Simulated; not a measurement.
# Ni2Cl2, PBE with spin-orbit coupling: a self-consistent calculation at fixed positions

Program: an electronic-structure code (development build), plane waves with its own PAW datasets. The cell is a known structure type with other elements put in, at an estimated volume, with no exact symmetry. It was generated, and needn't be a real material.

## Input

Lengths are in Å, energies in eV and positions fractional. Keys for the starting density, mixing and convergence are left out.

```yaml
crystal:
  lattice:
    - [3.488779, 0.02268, -0.024821]
    - [-1.793495, 0.993576, 7.629514]
    - [1.724748, -2.979015, -0.015551]
  atoms:
    - { symbol: Ni, position: [0.251225, 0.671931, 0.205017], spin: 1.69, spin_axis: [0.0, 0.0, 1.0] }
    - { symbol: Ni, position: [0.762974, 0.353253, 0.803011], spin: 1.69, spin_axis: [0.96041, 0.0, 0.27858] }
    - { symbol: Cl, position: [0.426579, 0.154346, 0.354663] }
    - { symbol: Cl, position: [0.696513, 0.859839, 0.605905] }
kpoints:
  mp_grid: { grid: [6, 3, 6], shift: [0.5, 0.0, 0.0] }
magnetization:
  noncollinear: true
  spin_orbit: true
scf:
  occupations: { method: fermi_dirac }
hamiltonian:
  pseudopotentials: { kind: paw_fr }
  xc: pbe
basis:
  ecutwfc: 420
```

## Result

The moments were held by a constraint that the input above leaves out: spin_locking {"lock_directions": true}.

- Free energy: -13838.1397 eV per cell, -3459.5349 eV per atom (its zero depends on the PAW datasets)
- Energy extrapolated to zero smearing: -13838.0791 eV per cell
- Valence electrons: 50
- k-points at the start of the run: 108
- Spin: spinor wavefunctions
- Total spin moment of the cell: about (1.1, 0.0, 1.5) μB

Electrons near each atom are the smooth valence density's integral over a sphere (radii in Å: Ni 1.38, Cl 1.28). The spheres may overlap, only waves up to 11 Å⁻¹ are summed, and the values aren't ionic charges. The spin moments are the program's own, under a smooth weight round each atom that overlaps its neighbours', so an atom can show some of a neighbour's spin and they needn't add up to the total.

| Atom | Electrons | Spin moment (x, y, z), μB |
|---|---|---|
| Ni 1 | 17.02 | -0.01, 0.00, 1.07 |
| Ni 2 | 16.97 | 1.03, 0.00, 0.28 |
| Cl 3 | 6.18 | 0.13, 0.00, 0.03 |
| Cl 4 | 6.19 | -0.01, 0.00, 0.14 |

Long-wave Fourier components of the smooth valence density, as its integral over the cell times exp(-iG·r), in electrons:

| h k l | d, Å | Re | Im |
|---|---|---|---|
| 0 1 0 | 7.615 | -10.8 | 1.11 |
| 0 2 0 | 3.808 | -14.8 | 2.16 |
| 1 0 0 | 3.000 | -3.27 | 1.70 |
| 1 -1 1 | 2.976 | 0.39 | 1.31 |
| 0 0 1 | 2.964 | 3.38 | -0.81 |
| 1 -1 0 | 2.938 | -21.7 | -1.26 |
| 0 1 -1 | 2.894 | -24.7 | 1.22 |
| 1 0 1 | 2.889 | -25.3 | 1.85 |
| 1 -2 1 | 2.668 | 12.5 | 2.53 |
| 1 1 0 | 2.664 | 15.6 | -0.16 |
| 0 1 1 | 2.647 | 10.5 | -2.15 |
| 1 -2 0 | 2.539 | 26.4 | 1.15 |
| 0 3 0 | 2.538 | 18.9 | -5.11 |
| 0 2 -1 | 2.505 | 22.4 | -3.34 |
